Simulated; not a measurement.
# SrGe2Cd2, PBE: a self-consistent calculation at fixed positions

Program: an electronic-structure code (development build), plane waves with its own PAW datasets. The cell is strained, with displaced atoms. It was generated, and needn't be a real material.

## Input

Lengths are in Å, energies in eV and positions fractional. Keys for the starting density, mixing and convergence are left out.

```yaml
crystal:
  lattice:
    - [-0.057179, 4.7077, 0.187832]
    - [4.460843, -0.057179, 0.074883]
    - [2.10634, 2.085734, -5.598476]
  atoms:
    - { symbol: Sr, position: [0.001614, 0.001035, 0.982963] }
    - { symbol: Ge, position: [0.388522, 0.423465, 0.230622] }
    - { symbol: Ge, position: [0.637759, 0.560652, 0.772004] }
    - { symbol: Cd, position: [0.764395, 0.267559, 0.417806] }
    - { symbol: Cd, position: [0.240272, 0.788373, 0.449549] }
kpoints:
  mp_grid: { grid: [4, 4, 3], shift: [0.5, 0.0, 0.5] }
magnetization:
  spin_polarized: false
scf:
  occupations: { method: fermi_dirac }
  lower_state_search: "off"
hamiltonian:
  pseudopotentials: { kind: paw }
  xc: pbe
basis:
  ecutwfc: 420
```

## Result

- Free energy: -28643.6274 eV per cell, -5728.7255 eV per atom (its zero depends on the PAW datasets)
- Energy extrapolated to zero smearing: -28643.5952 eV per cell
- Valence electrons: 78
- k-points at the start of the run: 24
- Spin: not polarised

Electrons near each atom are the smooth valence density's integral over a sphere (radii in Å: Sr 1.40, Ge 1.40, Cd 1.40). The spheres may overlap, only waves up to 11 Å⁻¹ are summed, and the values aren't ionic charges.

| Atom | Electrons |
|---|---|
| Sr 1 | 8.02 |
| Ge 2 | 13.15 |
| Ge 3 | 12.79 |
| Cd 4 | 18.85 |
| Cd 5 | 18.86 |

Long-wave Fourier components of the smooth valence density, as its integral over the cell times exp(-iG·r), in electrons:

| h k l | d, Å | Re | Im |
|---|---|---|---|
| 0 0 1 | 5.713 | -21.3 | -13.4 |
| 1 0 0 | 4.473 | -7.30 | 1.26 |
| 1 0 1 | 4.222 | -10.9 | 2.54 |
| 0 1 0 | 4.203 | -12.2 | -1.41 |
| 0 1 1 | 4.105 | -10.9 | -1.15 |
| 1 -1 0 | 3.277 | -3.89 | -7.04 |
| 1 1 1 | 3.190 | -2.84 | -6.65 |
| 1 0 -1 | 3.084 | 12.4 | 0.56 |
| 0 1 -1 | 2.947 | 10.9 | -0.71 |
| 1 1 0 | 2.886 | 36.7 | -5.20 |
| 1 -1 -1 | 2.882 | 24.8 | -6.36 |
| 0 0 2 | 2.857 | 3.05 | 20.1 |
| 0 1 2 | 2.847 | 24.0 | 5.55 |
| 1 0 2 | 2.845 | 11.4 | -2.37 |

This state isn't known to be the ground state.
